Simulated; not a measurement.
# Cl4YCs2, r2SCAN: a self-consistent calculation at fixed positions

Program: an electronic-structure code (development build), plane waves with its own PAW datasets. The cell is a known structure type with other elements put in, then strained and with its atoms displaced. It was generated, and needn't be a real material.

## Input

Lengths are in Å, energies in eV and positions fractional. Keys for the starting density, mixing and convergence are left out.

```yaml
crystal:
  lattice:
    - [0.035503, 5.534547, -0.072373]
    - [5.666778, 0.035503, 0.0111]
    - [2.833532, 2.899835, -8.848901]
  atoms:
    - { symbol: Cl, position: [0.189272, 0.155497, 0.688481] }
    - { symbol: Cl, position: [0.840304, 0.8519, 0.295524] }
    - { symbol: "Y", position: [0.959309, 0.056955, 0.003134] }
    - { symbol: Cs, position: [0.385192, 0.363377, 0.266419] }
    - { symbol: Cs, position: [0.624402, 0.575474, 0.760559] }
    - { symbol: Cl, position: [0.009972, 0.534986, 0.023707] }
    - { symbol: Cl, position: [0.499258, 0.977781, 0.9919] }
kpoints:
  mp_grid: { grid: [4, 4, 2], shift: [0.5, 0.5, 0.5] }
magnetization:
  spin_polarized: false
scf:
  occupations: { method: methfessel_paxton, width: 0.0603 }
  lower_state_search: "off"
hamiltonian:
  pseudopotentials: { kind: paw }
  xc: r2scan
basis:
  ecutwfc: 500
```

## Result

- Free energy: -19580.6661 eV per cell, -2797.2380 eV per atom (its zero depends on the PAW datasets)
- Energy extrapolated to zero smearing: -19580.6662 eV per cell
- Valence electrons: 57
- k-points at the start of the run: 16
- Spin: not polarised

Electrons near each atom are the smooth valence density's integral over a sphere (radii in Å: Cl 1.28, Y 1.40, Cs 1.40). The spheres may overlap, only waves up to 11 Å⁻¹ are summed, and the values aren't ionic charges.

| Atom | Electrons |
|---|---|
| Cl 1 | 6.21 |
| Cl 2 | 6.24 |
| Y 3 | 8.85 |
| Cs 4 | 6.68 |
| Cs 5 | 6.68 |
| Cl 6 | 6.25 |
| Cl 7 | 6.27 |

Long-wave Fourier components of the smooth valence density, as its integral over the cell times exp(-iG·r), in electrons:

| h k l | d, Å | Re | Im |
|---|---|---|---|
| 0 0 1 | 8.816 | 18.2 | -1.02 |
| 0 1 0 | 5.401 | 5.09 | -2.85 |
| 0 1 1 | 5.388 | 7.32 | -0.46 |
| 1 0 1 | 5.319 | 7.76 | 1.02 |
| 1 0 0 | 5.240 | 4.28 | 1.47 |
| 0 0 2 | 4.408 | -0.85 | -0.41 |
| 0 1 -1 | 4.088 | 2.79 | 0.80 |
| 1 0 2 | 4.082 | 4.50 | -2.24 |
| 0 1 2 | 4.071 | 5.05 | 0.32 |
| 1 1 1 | 3.984 | 16.4 | 0.34 |
| 1 0 -1 | 3.977 | 3.39 | 4.30 |
| 1 -1 0 | 3.934 | 14.4 | 1.11 |
| 1 1 2 | 3.652 | -5.07 | 0.51 |
| 1 -1 1 | 3.621 | -4.89 | 3.70 |

This state isn't known to be the ground state.
